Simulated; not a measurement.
# ErN, LDA with spin-orbit coupling: a self-consistent calculation at fixed positions

Program: an electronic-structure code (development build), plane waves with its own PAW datasets. The cell is a known structure type with other elements put in, then strained and with its atoms displaced. It was generated, and needn't be a real material.

## Input

Lengths are in Å, energies in eV and positions fractional. Keys for the starting density, mixing and convergence are left out.

```yaml
crystal:
  lattice:
    - [-0.025703, 2.366316, 2.386362]
    - [2.357997, -0.017333, 2.377991]
    - [2.355193, 2.355142, -0.014529]
  atoms:
    - { symbol: Er, position: [0.951446, 0.989026, 0.014664], spin: 3, spin_axis: [0.70711, 0.70709, -0.00436] }
    - { symbol: "N", position: [0.512817, 0.533884, 0.522733] }
kpoints:
  mp_grid: { grid: [6, 7, 7], shift: [0.0, 0.0, 0.0] }
magnetization:
  noncollinear: true
  spin_orbit: true
scf:
  occupations: { method: gaussian, width: 0.1472 }
hamiltonian:
  pseudopotentials: { kind: paw_fr }
  xc: lda
basis:
  ecutwfc: 420
```

## Result

- Free energy: -12253.3583 eV per cell, -6126.6792 eV per atom (its zero depends on the PAW datasets)
- Energy extrapolated to zero smearing: -12253.3224 eV per cell
- Valence electrons: 27
- k-points at the start of the run: 294
- Spin: spinor wavefunctions
- Total spin moment of the cell: about (0.2, 2.8, 0.4) μB

Electrons near each atom are the smooth valence density's integral over a sphere (radii in Å: Er 1.40, N 1.02). The spheres may overlap, only waves up to 11 Å⁻¹ are summed, and the values aren't ionic charges. The spin moments are the program's own, under a smooth weight round each atom that overlaps its neighbours', so an atom can show some of a neighbour's spin and they needn't add up to the total.

| Atom | Electrons | Spin moment (x, y, z), μB |
|---|---|---|
| Er 1 | 20.30 | 0.23, 2.55, 0.37 |
| N 2 | 4.89 | 0.02, 0.21, 0.03 |

Long-wave Fourier components of the smooth valence density, as its integral over the cell times exp(-iG·r), in electrons:

| h k l | d, Å | Re | Im |
|---|---|---|---|
| 1 0 0 | 2.761 | 9.79 | 4.37 |
| 0 1 0 | 2.748 | 10.4 | 1.62 |
| 0 0 1 | 2.744 | 10.3 | -0.79 |
| 1 1 1 | 2.721 | 10.1 | 5.12 |
| 1 1 0 | 2.389 | 13.9 | 3.59 |
| 1 0 1 | 2.369 | 14.4 | 1.91 |
| 0 1 1 | 2.369 | 14.6 | -1.25 |
| 1 0 -1 | 1.690 | 8.80 | 3.19 |
| 1 -1 0 | 1.685 | 9.15 | 2.05 |
| 0 1 -1 | 1.685 | 9.26 | 1.18 |
| 2 1 1 | 1.680 | 7.83 | 3.70 |
| 1 2 1 | 1.674 | 8.53 | 1.88 |
| 1 1 2 | 1.665 | 8.84 | 0.72 |
| 2 1 0 | 1.443 | 3.97 | 4.18 |

This state isn't known to be the ground state. An open f shell has many self-consistent states, and a run often ends in a higher one.
